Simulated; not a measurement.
# La6Mg6Tl6H, a composed functional: a self-consistent calculation at fixed positions

Program: an electronic-structure code (development build), plane waves with its own PAW datasets. The cell is a crystal's, with a point defect. It was generated, and needn't be a real material.

## Input

Lengths are in Å, energies in eV and positions fractional. Keys for the starting density, mixing and convergence are left out.

```yaml
crystal:
  lattice:
    - [7.625819, 0.05806, -0.065044]
    - [-3.802409, 6.567931, 4.760028]
    - [3.722847, -6.565648, 4.691751]
  atoms:
    - { symbol: La, position: [0.435131, 0.008409, 0.000524] }
    - { symbol: La, position: [0.415362, 0.498982, 0.510585] }
    - { symbol: La, position: [0.597129, 0.813394, 0.244448] }
    - { symbol: La, position: [0.585641, 0.281654, 0.712824] }
    - { symbol: La, position: [0.017456, 0.728202, 0.295889] }
    - { symbol: La, position: [0.007429, 0.219133, 0.783376] }
    - { symbol: Mg, position: [0.740529, 0.243749, 0.231041] }
    - { symbol: Mg, position: [0.765037, 0.759341, 0.754075] }
    - { symbol: Mg, position: [0.2774, 0.384565, 0.09948] }
    - { symbol: Mg, position: [0.225916, 0.842706, 0.62779] }
    - { symbol: Mg, position: [0.984675, 0.12062, 0.361351] }
    - { symbol: Mg, position: [0.997451, 0.622165, 0.886424] }
    - { symbol: Tl, position: [0.990137, 0.996758, 0.992829] }
    - { symbol: Tl, position: [0.0056, 0.493769, 0.488872] }
    - { symbol: Tl, position: [0.6712, 0.399063, 0.087877] }
    - { symbol: Tl, position: [0.660351, 0.932953, 0.584385] }
    - { symbol: Tl, position: [0.351329, 0.09798, 0.385653] }
    - { symbol: Tl, position: [0.30731, 0.572054, 0.914305] }
    - { symbol: H, position: [0.371528, 0.285094, 0.188693] }
kpoints:
  mp_grid: { grid: [3, 3, 3], shift: [0.0, 0.5, 0.5] }
magnetization:
  spin_polarized: false
scf:
  occupations: { method: fermi_dirac }
  lower_state_search: "off"
hamiltonian:
  pseudopotentials: { kind: paw }
  xc: { exchange: r2scan, correlation: pbesol }
basis:
  ecutwfc: 500
```

## Result

- Free energy: -118078.0480 eV per cell, -6214.6341 eV per atom (its zero depends on the PAW datasets)
- Energy extrapolated to zero smearing: -118077.9392 eV per cell
- Valence electrons: 205
- k-points at the start of the run: 14
- Spin: not polarised

Electrons near each atom are the smooth valence density's integral over a sphere (radii in Å: La 1.40, Mg 1.40, Tl 1.40, H 0.66). The spheres may overlap, only waves up to 11 Å⁻¹ are summed, and the values aren't ionic charges.

| Atom | Electrons |
|---|---|
| La 1 | 8.27 |
| La 2 | 8.22 |
| La 3 | 8.24 |
| La 4 | 8.22 |
| La 5 | 8.20 |
| La 6 | 8.23 |
| Mg 7 | 9.09 |
| Mg 8 | 8.90 |
| Mg 9 | 9.01 |
| Mg 10 | 8.94 |
| Mg 11 | 8.96 |
| Mg 12 | 8.98 |
| Tl 13 | 11.51 |
| Tl 14 | 11.50 |
| Tl 15 | 11.64 |
| Tl 16 | 11.65 |
| Tl 17 | 11.60 |
| Tl 18 | 11.61 |
| H 19 | 0.67 |

Long-wave Fourier components of the smooth valence density, as the integral over the cell of the density times exp(-iG·r), in electrons:

| h k l | d, Å | Re | Im |
|---|---|---|---|
| 0 1 0 | 7.685 | 1.51 | -4.26 |
| 0 0 1 | 7.680 | 2.43 | -2.28 |
| 1 0 0 | 6.645 | 5.32 | 0.88 |
| 0 1 -1 | 6.595 | 7.22 | -0.50 |
| 1 -1 1 | 6.558 | 1.46 | -3.39 |
| 1 -1 0 | 5.984 | -4.96 | 1.06 |
| 1 0 1 | 5.886 | 2.35 | 3.24 |
| 0 1 1 | 4.725 | -29.5 | -7.82 |
| 1 0 -1 | 4.457 | -0.28 | -4.90 |
| 1 1 0 | 4.418 | 0.80 | 15.0 |
| 1 -2 1 | 4.406 | 2.46 | -7.16 |
| 1 -1 2 | 4.365 | -3.29 | 6.63 |
| 0 2 -1 | 3.988 | 3.66 | 1.56 |
| 0 1 -2 | 3.986 | -3.96 | -1.08 |

This state isn't known to be the ground state.
